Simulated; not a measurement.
# Sc2Al2O2Cl2, PBE: a self-consistent calculation at fixed positions

Program: an electronic-structure code (development build), plane waves with its own PAW datasets. The cell is a known structure type with other elements put in, then strained and with its atoms displaced. It was generated, and needn't be a real material.

## Input

Lengths are in Å, energies in eV and positions fractional. Keys for the starting density, mixing and convergence are left out.

```yaml
crystal:
  lattice:
    - [1.801604, 3.126188, 0.001475]
    - [-1.804917, 3.128101, -0.002518]
    - [0.013399, -2.086618, 11.080938]
  atoms:
    - { symbol: Sc, position: [0.034472, 0.004508, 0.009869] }
    - { symbol: Sc, position: [0.487962, 0.476277, 0.49788] }
    - { symbol: Al, position: [0.715585, 0.806913, 0.221986] }
    - { symbol: Al, position: [0.191015, 0.27338, 0.777861] }
    - { symbol: O, position: [0.224355, 0.208646, 0.596084] }
    - { symbol: O, position: [0.756244, 0.814822, 0.392203] }
    - { symbol: Cl, position: [0.609666, 0.627397, 0.842724] }
    - { symbol: Cl, position: [0.359749, 0.367996, 0.139637] }
kpoints:
  mp_grid: { grid: [6, 6, 2], shift: [0.0, 0.5, 0.5] }
magnetization:
  spin_polarized: false
scf:
  occupations: { method: fermi_dirac }
  lower_state_search: "off"
hamiltonian:
  pseudopotentials: { kind: paw }
  xc: pbe
basis:
  ecutwfc: 420
```

## Result

- Free energy: -8640.9586 eV per cell, -1080.1198 eV per atom (its zero depends on the PAW datasets)
- Energy extrapolated to zero smearing: -8640.8683 eV per cell
- Valence electrons: 54
- k-points at the start of the run: 36
- Spin: not polarised

Electrons near each atom are the smooth valence density's integral over a sphere (radii in Å: Sc 1.40, Al 1.40, O 0.95, Cl 1.28). The spheres may overlap, only waves up to 11 Å⁻¹ are summed, and the values aren't ionic charges.

| Atom | Electrons |
|---|---|
| Sc 1 | 9.85 |
| Sc 2 | 9.38 |
| Al 3 | 2.79 |
| Al 4 | 2.77 |
| O 5 | 5.61 |
| O 6 | 5.63 |
| Cl 7 | 6.58 |
| Cl 8 | 6.64 |

Long-wave Fourier components of the smooth valence density, as its integral over the cell times exp(-iG·r), in electrons:

| h k l | d, Å | Re | Im |
|---|---|---|---|
| 0 0 1 | 11.081 | -0.58 | -0.71 |
| 0 0 2 | 5.540 | 14.5 | -1.04 |
| 0 0 3 | 3.693 | -5.67 | -2.70 |
| 1 1 -1 | 3.114 | -1.70 | -3.14 |
| 0 1 0 | 3.111 | -1.52 | -1.51 |
| 1 0 0 | 3.110 | -3.99 | -2.36 |
| 1 1 0 | 3.073 | 2.91 | -0.15 |
| 0 1 -1 | 3.073 | 5.57 | 2.17 |
| 1 0 -1 | 3.068 | 6.72 | -1.05 |
| 1 1 -2 | 2.927 | 7.88 | 0.38 |
| 1 0 1 | 2.925 | 11.0 | -1.51 |
| 0 1 1 | 2.924 | 9.20 | -0.44 |
| 0 1 -2 | 2.831 | 13.9 | -1.83 |
| 1 1 1 | 2.829 | 13.2 | -2.29 |

This state isn't known to be the ground state.
